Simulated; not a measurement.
# CdP, PBE: a self-consistent calculation at fixed positions

Program: an electronic-structure code (development build), plane waves with its own PAW datasets. The cell is a known structure type with other elements put in, at an estimated volume. It was generated, and needn't be a real material.

## Input

Lengths are in Å, energies in eV and positions fractional. Keys for the starting density, mixing and convergence are left out.

```yaml
crystal:
  lattice:
    - [0.0, 2.809941, 2.809941]
    - [2.809941, 0.0, 2.809941]
    - [2.809941, 2.809941, 0.0]
  atoms:
    - { symbol: Cd, position: [0.0, 0.0, 0.0] }
    - { symbol: P, position: [0.5, 0.5, 0.5] }
kpoints:
  mp_grid: { grid: [6, 6, 6], shift: [0.0, 0.0, 0.0] }
magnetization:
  spin_polarized: false
scf:
  occupations: { method: fermi_dirac }
  lower_state_search: "off"
hamiltonian:
  pseudopotentials: { kind: paw }
  xc: pbe
basis:
  ecutwfc: 420
```

## Result

- Free energy: -9009.6388 eV per cell, -4504.8194 eV per atom (its zero depends on the PAW datasets)
- Energy extrapolated to zero smearing: -9009.6161 eV per cell
- Valence electrons: 25
- k-points at the start of the run: 16
- Spin: not polarised

Electrons near each atom are the smooth valence density's integral over a sphere (radii in Å: Cd 1.40, P 1.39). The spheres may overlap, only waves up to 11 Å⁻¹ are summed, and the values aren't ionic charges.

| Atom | Electrons |
|---|---|
| Cd 1 | 18.65 |
| P 2 | 4.20 |

Long-wave Fourier components of the smooth valence density, as its integral over the cell times exp(-iG·r), in electrons:

| h k l | d, Å | Re | Im |
|---|---|---|---|
| 0 0 1 | 3.245 | 12.1 | 0.00 |
| 0 1 0 | 3.245 | 12.1 | 0.00 |
| 1 0 0 | 3.245 | 12.1 | 0.00 |
| 1 1 1 | 3.245 | 12.1 | 0.00 |
| 0 1 1 | 2.810 | 14.3 | 0.00 |
| 1 0 1 | 2.810 | 14.3 | 0.00 |
| 1 1 0 | 2.810 | 14.3 | 0.00 |
| 0 1 -1 | 1.987 | 9.46 | 0.00 |
| 1 0 -1 | 1.987 | 9.46 | 0.00 |
| 1 1 2 | 1.987 | 9.46 | 0.00 |
| 1 -1 0 | 1.987 | 9.46 | 0.00 |
| 1 2 1 | 1.987 | 9.46 | 0.00 |
| 2 1 1 | 1.987 | 9.46 | 0.00 |
| 0 1 2 | 1.694 | 7.38 | 0.00 |

This state isn't known to be the ground state.
